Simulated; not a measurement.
# Ba3Cd2Te4, r2SCAN: a self-consistent calculation at fixed positions

Program: an electronic-structure code (development build), plane waves with its own PAW datasets. The cell is a known structure type with other elements put in, then strained and with its atoms displaced. It was generated, and needn't be a real material.

## Input

Lengths are in Å, energies in eV and positions fractional. Keys for the starting density, mixing and convergence are left out.

```yaml
crystal:
  lattice:
    - [-0.021597, 4.92863, -0.053287]
    - [8.812068, -2.503882, 0.016954]
    - [2.8748, 0.064984, -6.929582]
  atoms:
    - { symbol: Ba, position: [0.12819, 0.274754, 0.409189] }
    - { symbol: Ba, position: [0.82771, 0.713555, 0.571938] }
    - { symbol: Ba, position: [0.986402, 0.995782, 0.997329] }
    - { symbol: Cd, position: [0.32473, 0.658348, 0.985661] }
    - { symbol: Cd, position: [0.653724, 0.3333, 0.027042] }
    - { symbol: Te, position: [0.210336, 0.421517, 0.790622] }
    - { symbol: Te, position: [0.79533, 0.585092, 0.20079] }
    - { symbol: Te, position: [0.519069, 0.007744, 0.679365] }
    - { symbol: Te, position: [0.493555, 0.000663, 0.318994] }
kpoints:
  mp_grid: { grid: [4, 3, 3], shift: [0.5, 0.5, 0.5] }
magnetization:
  spin_polarized: false
scf:
  occupations: { method: fermi_dirac }
  lower_state_search: "off"
hamiltonian:
  pseudopotentials: { kind: paw }
  xc: r2scan
basis:
  ecutwfc: 500
```

## Result

- Free energy: -62417.7747 eV per cell, -6935.3083 eV per atom (its zero depends on the PAW datasets)
- Energy extrapolated to zero smearing: -62417.6885 eV per cell
- Valence electrons: 134
- k-points at the start of the run: 18
- Spin: not polarised

Electrons near each atom are the smooth valence density's integral over a sphere (radii in Å: Ba 1.40, Cd 1.40, Te 1.40). The spheres may overlap, only waves up to 11 Å⁻¹ are summed, and the values aren't ionic charges.

| Atom | Electrons |
|---|---|
| Ba 1 | 7.37 |
| Ba 2 | 7.37 |
| Ba 3 | 7.41 |
| Cd 4 | 18.77 |
| Cd 5 | 18.77 |
| Te 6 | 14.20 |
| Te 7 | 14.22 |
| Te 8 | 14.26 |
| Te 9 | 14.27 |

Long-wave Fourier components of the smooth valence density, as its integral over the cell times exp(-iG·r), in electrons:

| h k l | d, Å | Re | Im |
|---|---|---|---|
| 0 1 0 | 8.125 | -10.6 | -0.67 |
| 0 0 1 | 6.925 | 26.5 | -1.97 |
| 0 1 1 | 6.691 | -24.8 | 0.48 |
| 1 -1 0 | 4.737 | -20.4 | 0.94 |
| 1 0 0 | 4.694 | -22.6 | 1.24 |
| 0 1 -1 | 4.487 | -28.6 | 0.19 |
| 0 2 1 | 4.299 | -20.0 | 2.43 |
| 1 0 1 | 4.148 | 15.1 | -1.80 |
| 1 -1 -1 | 4.087 | 19.0 | -1.88 |
| 0 2 0 | 4.062 | 16.8 | -2.94 |
| 1 -1 1 | 3.754 | -26.2 | -0.68 |
| 0 1 2 | 3.747 | -2.71 | 3.55 |
| 1 -2 0 | 3.676 | -10.2 | -0.57 |
| 1 0 -1 | 3.667 | -23.0 | -1.39 |

This state isn't known to be the ground state.
